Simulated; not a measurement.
# Se4Cm2, a composed functional: a self-consistent calculation at fixed positions

Program: an electronic-structure code (development build), plane waves with its own PAW datasets. The cell is strained, with displaced atoms. It was generated, and needn't be a real material.

## Input

Lengths are in Å, energies in eV and positions fractional. Keys for the starting density, mixing and convergence are left out.

```yaml
crystal:
  lattice:
    - [4.179387, -0.006211, 0.003989]
    - [-0.006211, 4.167941, 0.00224]
    - [0.008151, 0.004577, 8.588032]
  atoms:
    - { symbol: Se, position: [0.006358, 0.997873, 0.997409] }
    - { symbol: Se, position: [0.500899, 0.513327, 0.994913] }
    - { symbol: Se, position: [0.508567, 0.008948, 0.626746] }
    - { symbol: Se, position: [0.007392, 0.497416, 0.378908] }
    - { symbol: Cm, position: [0.482293, 0.997945, 0.28134], spin: 7.0 }
    - { symbol: Cm, position: [0.003207, 0.506765, 0.724377], spin: 7.0 }
kpoints:
  mp_grid: { grid: [3, 3, 1], shift: [0, 0, 0] }
magnetization:
  spin_polarized: true
scf:
  occupations: { method: fermi_dirac }
hamiltonian:
  pseudopotentials: { kind: paw }
  xc:
    exchange: hjs_pbesol
    correlation: pbesol
    exx: { coeff: 0.315, omega: 0.289 }
basis:
  ecutwfc: 420
```

## Result

The hybrid ran on the mesh above. Its free energy and density were then corrected to a 4×4×2 mesh, by adding the change that a PBEsol run showed between the two meshes.

- Free energy: -53887.9171 eV per cell, -8981.3195 eV per atom (its zero depends on the PAW datasets)
- Valence electrons: 100
- k-points at the start of the run: 5
- Spin: collinear
- Total spin moment of the cell: about 14.0 μB

Electrons near each atom are the smooth valence density's integral over a sphere (radii in Å: Se 1.40, Cm 1.40). The spheres may overlap, only waves up to 11 Å⁻¹ are summed, and the values aren't ionic charges. The spin moments are the program's own, from other spheres that don't overlap.

| Atom | Electrons | Spin moment, μB |
|---|---|---|
| Se 1 | 14.89 | -0.09 |
| Se 2 | 14.89 | -0.09 |
| Se 3 | 15.11 | -0.05 |
| Se 4 | 15.11 | -0.05 |
| Cm 5 | 15.19 | 6.86 |
| Cm 6 | 15.22 | 6.86 |

Long-wave Fourier components of the smooth valence density, as its integral over the cell times exp(-iG·r), in electrons:

| h k l | d, Å | Re | Im |
|---|---|---|---|
| 0 0 1 | 8.588 | 2.86 | 1.23 |
| 0 0 2 | 4.294 | 2.77 | 2.09 |
| 1 0 0 | 4.179 | 0.08 | -1.98 |
| 0 1 0 | 4.168 | 0.02 | 0.99 |
| 1 0 1 | 3.761 | -1.83 | 4.84 |
| 1 0 -1 | 3.755 | 1.99 | -5.17 |
| 0 1 1 | 3.751 | -0.06 | -3.73 |
| 0 1 -1 | 3.748 | -0.04 | 7.13 |
| 1 0 2 | 2.998 | 1.94 | 15.6 |
| 0 1 2 | 2.992 | -0.90 | -14.9 |
| 1 0 -2 | 2.992 | -0.98 | -14.1 |
| 0 1 -2 | 2.989 | -0.06 | 16.0 |
| 1 -1 0 | 2.956 | -18.9 | -0.21 |
| 1 1 0 | 2.947 | -18.7 | -0.30 |

This state isn't known to be the ground state. An open f shell has many self-consistent states, and a run often ends in a higher one.
